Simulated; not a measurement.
# Na4Ag2Sb2, a composed functional: a self-consistent calculation at fixed positions

Program: an electronic-structure code (development build), plane waves with its own PAW datasets. The cell is a known structure type with other elements put in, at an estimated volume, with no exact symmetry. It was generated, and needn't be a real material.

## Input

Lengths are in Å, energies in eV and positions fractional. Keys for the starting density, mixing and convergence are left out.

```yaml
crystal:
  lattice:
    - [4.69237304, 3.98801998, -0.02290348]
    - [4.64790177, -3.93573235, -0.02256658]
    - [0.02824922, 0.00024647, -5.76329309]
  atoms:
    - { symbol: Na, position: [0.682563, 0.967829, 0.778445] }
    - { symbol: Na, position: [0.291418, 0.069158, 0.288375] }
    - { symbol: Na, position: [0.94858, 0.689364, 0.2549] }
    - { symbol: Na, position: [0.0296, 0.329777, 0.736561] }
    - { symbol: Ag, position: [0.474931, 0.426278, 0.986007] }
    - { symbol: Ag, position: [0.459681, 0.473087, 0.461831] }
    - { symbol: Sb, position: [0.241828, 0.762149, 0.773379] }
    - { symbol: Sb, position: [0.820917, 0.198397, 0.218922] }
kpoints:
  mp_grid: { grid: [3, 3, 3], shift: [0.0, 0.5, 0.0] }
magnetization:
  spin_polarized: false
scf:
  occupations: { method: gaussian, width: 0.2652 }
  lower_state_search: "off"
hamiltonian:
  pseudopotentials: { kind: paw }
  xc: { exchange: slater, correlation: lyp }
basis:
  ecutwfc: 420
```

## Result

- Free energy: -33177.2709 eV per cell, -4147.1589 eV per atom (its zero depends on the PAW datasets)
- Energy extrapolated to zero smearing: -33177.2677 eV per cell
- Valence electrons: 104
- k-points at the start of the run: 14
- Spin: not polarised

Electrons near each atom are the smooth valence density's integral over a sphere (radii in Å: Na 1.40, Ag 1.40, Sb 1.40). The spheres may overlap, only waves up to 11 Å⁻¹ are summed, and the values aren't ionic charges.

| Atom | Electrons |
|---|---|
| Na 1 | 8.27 |
| Na 2 | 8.29 |
| Na 3 | 8.26 |
| Na 4 | 8.27 |
| Ag 5 | 18.11 |
| Ag 6 | 18.03 |
| Sb 7 | 13.17 |
| Sb 8 | 13.16 |

Long-wave Fourier components of the smooth valence density, as the integral over the cell of the density times exp(-iG·r), in electrons:

| h k l | d, Å | Re | Im |
|---|---|---|---|
| 1 0 0 | 6.076 | -16.8 | -7.56 |
| 0 1 0 | 6.009 | -18.5 | -11.2 |
| 0 0 1 | 5.763 | 3.38 | -2.35 |
| 1 1 0 | 4.670 | 31.7 | 14.3 |
| 1 0 1 | 4.195 | 9.83 | 1.69 |
| 0 1 1 | 4.172 | -10.7 | -3.82 |
| 1 0 -1 | 4.168 | -10.9 | 7.55 |
| 0 1 -1 | 4.146 | 14.4 | -2.90 |
| 1 -1 0 | 3.962 | 7.27 | 2.60 |
| 1 1 1 | 3.646 | 2.87 | 3.44 |
| 1 1 -1 | 3.611 | 3.61 | 6.37 |
| 1 -1 1 | 3.265 | -21.4 | -10.5 |
| 1 -1 -1 | 3.265 | 14.8 | 7.56 |
| 2 0 0 | 3.038 | 10.1 | 16.1 |

This state isn't known to be the ground state.
